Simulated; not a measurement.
# Nb2P2S2, a composed functional: a self-consistent calculation at fixed positions

Program: an electronic-structure code (development build), plane waves with its own PAW datasets. The cell is a slab in vacuum. It was generated, and needn't be a real material.

## Input

Lengths are in Å, energies in eV and positions fractional. Keys for the starting density, mixing and convergence are left out.

```yaml
crystal:
  lattice:
    - [3.417004, 0.0, 0.0]
    - [-0.004065, -4.700242, 0.0]
    - [0.0, 0.0, 15.997197]
  atoms:
    - { symbol: Nb, position: [0.107419, 0.435527, 0.13555] }
    - { symbol: Nb, position: [0.445801, 0.896587, 0.320089] }
    - { symbol: P, position: [0.60539, 0.185477, 0.0453] }
    - { symbol: P, position: [0.539529, 0.667708, 0.032614] }
    - { symbol: S, position: [0.060251, 0.927898, 0.188419] }
    - { symbol: S, position: [0.506665, 0.3901, 0.276419] }
kpoints:
  mp_grid: { grid: [5, 4, 1], shift: [0.0, 0.0, 0.0] }
magnetization:
  spin_polarized: false
scf:
  occupations: { method: fermi_dirac }
  lower_state_search: "off"
hamiltonian:
  pseudopotentials: { kind: paw }
  xc: { exchange: r2scan, correlation: pbe }
basis:
  ecutwfc: 500
```

## Result

- Free energy: -12456.4902 eV per cell, -2076.0817 eV per atom (its zero depends on the PAW datasets)
- Energy extrapolated to zero smearing: -12456.3921 eV per cell
- Valence electrons: 48
- k-points at the start of the run: 11
- Spin: not polarised

Electrons near each atom are the smooth valence density's integral over a sphere (radii in Å: Nb 1.40, P 1.39, S 1.32). The spheres may overlap, only waves up to 11 Å⁻¹ are summed, and the values aren't ionic charges.

| Atom | Electrons |
|---|---|
| Nb 1 | 11.40 |
| Nb 2 | 11.12 |
| P 3 | 4.64 |
| P 4 | 4.57 |
| S 5 | 5.50 |
| S 6 | 5.50 |

Long-wave Fourier components of the smooth valence density, as its integral over the cell times exp(-iG·r), in electrons:

| h k l | d, Å | Re | Im |
|---|---|---|---|
| 0 0 1 | 15.997 | 13.6 | -34.4 |
| 0 0 2 | 7.999 | -10.3 | -8.61 |
| 0 0 3 | 5.332 | 4.75 | -1.89 |
| 0 1 0 | 4.700 | -1.08 | 0.90 |
| 0 1 1 | 4.510 | -6.16 | -4.36 |
| 0 1 -1 | 4.510 | -8.37 | -3.15 |
| 0 1 2 | 4.052 | -9.48 | 8.08 |
| 0 1 -2 | 4.052 | 2.34 | -11.7 |
| 0 0 4 | 3.999 | -3.93 | -9.62 |
| 0 1 3 | 3.526 | 5.47 | 9.74 |
| 0 1 -3 | 3.526 | 9.96 | 0.41 |
| 1 0 0 | 3.417 | -5.15 | -6.43 |
| 1 0 1 | 3.342 | -1.61 | 2.38 |
| 1 0 -1 | 3.342 | 10.8 | -3.94 |

This state isn't known to be the ground state.
